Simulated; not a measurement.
# Si2Ti2Ce2, PBE +U: a self-consistent calculation at fixed positions

Program: an electronic-structure code (development build), plane waves with its own PAW datasets. The cell is a known structure type with other elements put in, at an estimated volume. It was generated, and needn't be a real material.

## Input

Lengths are in Å, energies in eV and positions fractional. Keys for the starting density, mixing and convergence are left out.

```yaml
crystal:
  lattice:
    - [4.24180865, 0.0, 0.0]
    - [-2.12090482, 3.6735153, 0.0]
    - [0.0, 0.0, 7.94510284]
  atoms:
    - { symbol: Si, position: [0.3333, 0.6667, 0.75] }
    - { symbol: Si, position: [0.6666, 0.3333, 0.25] }
    - { symbol: Ti, position: [0.3333, 0.6667, 0.25], spin: 1.0 }
    - { symbol: Ti, position: [0.6666, 0.3333, 0.75], spin: 1.0 }
    - { symbol: Ce, position: [0.0, 0.0, 0.0], spin: 1.0 }
    - { symbol: Ce, position: [0.0, 0.0, 0.5], spin: 1.0 }
kpoints:
  mp_grid: { grid: [5, 5, 3], shift: [0.0, 0.0, 0.5] }
magnetization:
  spin_polarized: true
scf:
  occupations: { method: cold, width: 0.1494 }
hamiltonian:
  pseudopotentials: { kind: paw }
  xc: pbe
  hubbard:
    projectors: all-electron-ortho-atomic
    sites:
      - { species: Ce, l: f, u_eff: 2.1 }
      - { species: Ti, l: d, u_eff: 5.58 }
basis:
  ecutwfc: 420
```

## Result

- Free energy: -19413.3890 eV per cell, -3235.5648 eV per atom (its zero depends on the PAW datasets)
- Energy extrapolated to zero smearing: -19413.3903 eV per cell
- Valence electrons: 56
- k-points at the start of the run: 38 (the crystal's symmetry wasn't imposed)
- Spin: collinear
- Total spin moment of the cell: about 6.6 μB

Electrons near each atom are the smooth valence density's integral over a sphere (radii in Å: Si 1.40, Ti 1.40, Ce 1.40). The spheres may overlap, only waves up to 11 Å⁻¹ are summed, and the values aren't ionic charges. The spin moments are the program's own, from other spheres that don't overlap.

| Atom | Electrons | Spin moment, μB |
|---|---|---|
| Si 1 | 3.68 | -0.05 |
| Si 2 | 3.68 | -0.05 |
| Ti 3 | 11.06 | 1.44 |
| Ti 4 | 11.06 | 1.44 |
| Ce 5 | 9.45 | 1.11 |
| Ce 6 | 9.46 | 1.13 |

Long-wave Fourier components of the smooth valence density, as its integral over the cell times exp(-iG·r), in electrons:

| h k l | d, Å | Re | Im |
|---|---|---|---|
| 0 0 2 | 3.973 | -8.27 | 0.00 |
| 0 1 0 | 3.674 | 2.16 | 0.00 |
| 1 -1 0 | 3.674 | 2.16 | 0.00 |
| 1 0 0 | 3.674 | 2.16 | 0.00 |
| 0 1 1 | 3.334 | 11.0 | 0.00 |
| 0 1 -1 | 3.334 | -11.0 | 0.00 |
| 1 -1 1 | 3.334 | 11.0 | 0.00 |
| 1 -1 -1 | 3.334 | -11.0 | 0.00 |
| 1 0 1 | 3.334 | -11.0 | 0.00 |
| 1 0 -1 | 3.334 | 11.0 | 0.00 |
| 0 1 2 | 2.697 | 14.9 | 0.00 |
| 0 1 -2 | 2.697 | 14.9 | 0.00 |
| 1 -1 2 | 2.697 | 14.9 | 0.00 |
| 1 -1 -2 | 2.697 | 14.9 | 0.00 |

This state isn't known to be the ground state. An open f shell has many self-consistent states, and a run often ends in a higher one.
